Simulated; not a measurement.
# Ir4Li4S8, PBE: a self-consistent calculation at fixed positions

Program: an electronic-structure code (development build), plane waves with its own PAW datasets. The cell is disordered. It was generated, and needn't be a real material.

## Input

Lengths are in Å, energies in eV and positions fractional. Keys for the starting density, mixing and convergence are left out.

```yaml
crystal:
  lattice:
    - [6.939139, -0.724472, 0.202446]
    - [0.481713, 8.481176, 0.52087]
    - [0.451849, -0.433115, 5.460046]
  atoms:
    - { symbol: Ir, position: [0.744184, 0.33507, 0.672396] }
    - { symbol: Ir, position: [0.678224, 0.668067, 0.828361] }
    - { symbol: Ir, position: [0.330186, 0.364749, 0.577259] }
    - { symbol: Ir, position: [0.321523, 0.521759, 0.093122] }
    - { symbol: Li, position: [0.852614, 0.525972, 0.236005] }
    - { symbol: Li, position: [0.486993, 0.128812, 0.221155] }
    - { symbol: Li, position: [0.042426, 0.279142, 0.986834] }
    - { symbol: Li, position: [0.255509, 0.844698, 0.257321] }
    - { symbol: S, position: [0.785266, 0.0508, 0.896245] }
    - { symbol: S, position: [0.577045, 0.726549, 0.367738] }
    - { symbol: S, position: [0.892887, 0.831998, 0.139711] }
    - { symbol: S, position: [0.849491, 0.099559, 0.338407] }
    - { symbol: S, position: [0.942967, 0.868817, 0.577767] }
    - { symbol: S, position: [0.146534, 0.991639, 0.876023] }
    - { symbol: S, position: [0.479393, 0.081387, 0.705141] }
    - { symbol: S, position: [0.312042, 0.744246, 0.725918] }
kpoints:
  mp_grid: { grid: [3, 2, 4], shift: [0.5, 0.0, 0.5] }
magnetization:
  spin_polarized: false
scf:
  occupations: { method: fermi_dirac }
  lower_state_search: "off"
hamiltonian:
  pseudopotentials: { kind: paw }
  xc: pbe
basis:
  ecutwfc: 420
```

## Result

- Free energy: -55765.0647 eV per cell, -3485.3165 eV per atom (its zero depends on the PAW datasets)
- Energy extrapolated to zero smearing: -55764.8106 eV per cell
- Valence electrons: 128
- k-points at the start of the run: 12
- Spin: not polarised

Electrons near each atom are the smooth valence density's integral over a sphere (radii in Å: Ir 1.40, Li 1.40, S 1.32). The spheres may overlap, only waves up to 11 Å⁻¹ are summed, and the values aren't ionic charges.

| Atom | Electrons |
|---|---|
| Ir 1 | 15.46 |
| Ir 2 | 15.48 |
| Ir 3 | 15.38 |
| Ir 4 | 15.44 |
| Li 5 | 2.47 |
| Li 6 | 2.47 |
| Li 7 | 2.62 |
| Li 8 | 2.58 |
| S 9 | 5.20 |
| S 10 | 5.08 |
| S 11 | 5.25 |
| S 12 | 5.14 |
| S 13 | 5.17 |
| S 14 | 5.22 |
| S 15 | 5.10 |
| S 16 | 5.06 |

Long-wave Fourier components of the smooth valence density, as its integral over the cell times exp(-iG·r), in electrons:

| h k l | d, Å | Re | Im |
|---|---|---|---|
| 0 1 0 | 8.502 | -17.0 | 0.58 |
| 1 0 0 | 6.924 | -15.3 | 7.43 |
| 1 -1 0 | 5.489 | 21.5 | 9.76 |
| 0 0 1 | 5.457 | 0.50 | 23.4 |
| 1 1 0 | 5.256 | 13.9 | 9.49 |
| 0 1 -1 | 4.609 | -8.27 | 19.2 |
| 0 1 1 | 4.576 | 6.16 | 12.7 |
| 1 0 1 | 4.556 | -10.2 | -9.20 |
| 0 2 0 | 4.251 | -2.66 | 6.17 |
| 1 -1 1 | 4.076 | 16.6 | 11.2 |
| 1 0 -1 | 4.059 | 17.3 | 5.17 |
| 1 1 1 | 3.957 | 13.6 | -3.31 |
| 1 -2 0 | 3.696 | -8.19 | -25.0 |
| 1 -1 -1 | 3.692 | -8.72 | 7.53 |

This state isn't known to be the ground state.
